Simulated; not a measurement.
# Ru3LuB2, a composed functional: a self-consistent calculation at fixed positions

Program: an electronic-structure code (development build), plane waves with its own PAW datasets. The cell is strained, with displaced atoms. It was generated, and needn't be a real material.

## Input

Lengths are in Å, energies in eV and positions fractional. Keys for the starting density, mixing and convergence are left out.

```yaml
crystal:
  lattice:
    - [2.733334, 4.744886, 0.025291]
    - [-2.726521, 4.740953, 0.01537]
    - [0.005501, 0.013018, 3.010157]
  atoms:
    - { symbol: Ru, position: [0.505678, 0.470117, 0.496483] }
    - { symbol: Ru, position: [0.518269, 0.992135, 0.505399] }
    - { symbol: Ru, position: [0.997224, 0.508987, 0.488787] }
    - { symbol: Lu, position: [0.96329, 0.029146, 0.969988] }
    - { symbol: B, position: [0.351808, 0.319204, 0.053556] }
    - { symbol: B, position: [0.65027, 0.627559, 0.034933] }
kpoints:
  mp_grid: { grid: [2, 2, 4], shift: [0, 0, 0] }
magnetization:
  spin_polarized: false
scf:
  occupations: { method: fermi_dirac }
hamiltonian:
  pseudopotentials: { kind: paw }
  xc: { exchange: pbe, correlation: pbe, exx: { coeff: 0.334 } }
basis:
  ecutwfc: 420
```

## Result

The hybrid ran on the mesh above. Its free energy and density were then corrected to a 4×4×6 mesh, by adding the change that a PBE run showed between the two meshes.

- Free energy: -32685.0577 eV per cell, -5447.5096 eV per atom (its zero depends on the PAW datasets)
- Valence electrons: 79
- k-points at the start of the run: 12
- Spin: not polarised

Electrons near each atom are the smooth valence density's integral over a sphere (radii in Å: Ru 1.40, Lu 1.40, B 1.15). The spheres may overlap, only waves up to 11 Å⁻¹ are summed, and the values aren't ionic charges.

| Atom | Electrons |
|---|---|
| Ru 1 | 15.91 |
| Ru 2 | 15.57 |
| Ru 3 | 15.51 |
| Lu 4 | 22.92 |
| B 5 | 3.34 |
| B 6 | 3.16 |

Long-wave Fourier components of the smooth valence density, as its integral over the cell times exp(-iG·r), in electrons:

| h k l | d, Å | Re | Im |
|---|---|---|---|
| 1 1 0 | 4.743 | 6.46 | 4.10 |
| 1 0 0 | 4.735 | 4.97 | 7.02 |
| 0 1 0 | 4.729 | 5.47 | -5.32 |
| 0 0 1 | 3.010 | -9.52 | 1.81 |
| 2 1 0 | 2.738 | 8.65 | 2.38 |
| 1 2 0 | 2.735 | 9.63 | -5.11 |
| 1 -1 0 | 2.730 | 7.98 | 4.97 |
| 1 1 1 | 2.551 | 22.7 | 1.74 |
| 1 0 1 | 2.549 | 21.0 | 4.64 |
| 0 1 1 | 2.541 | 22.1 | 1.99 |
| 0 1 -1 | 2.538 | 21.4 | -6.46 |
| 1 0 -1 | 2.532 | 22.4 | -0.44 |
| 1 1 -1 | 2.532 | 22.6 | -4.70 |
| 2 2 0 | 2.371 | 35.1 | 1.66 |

This state isn't known to be the ground state.
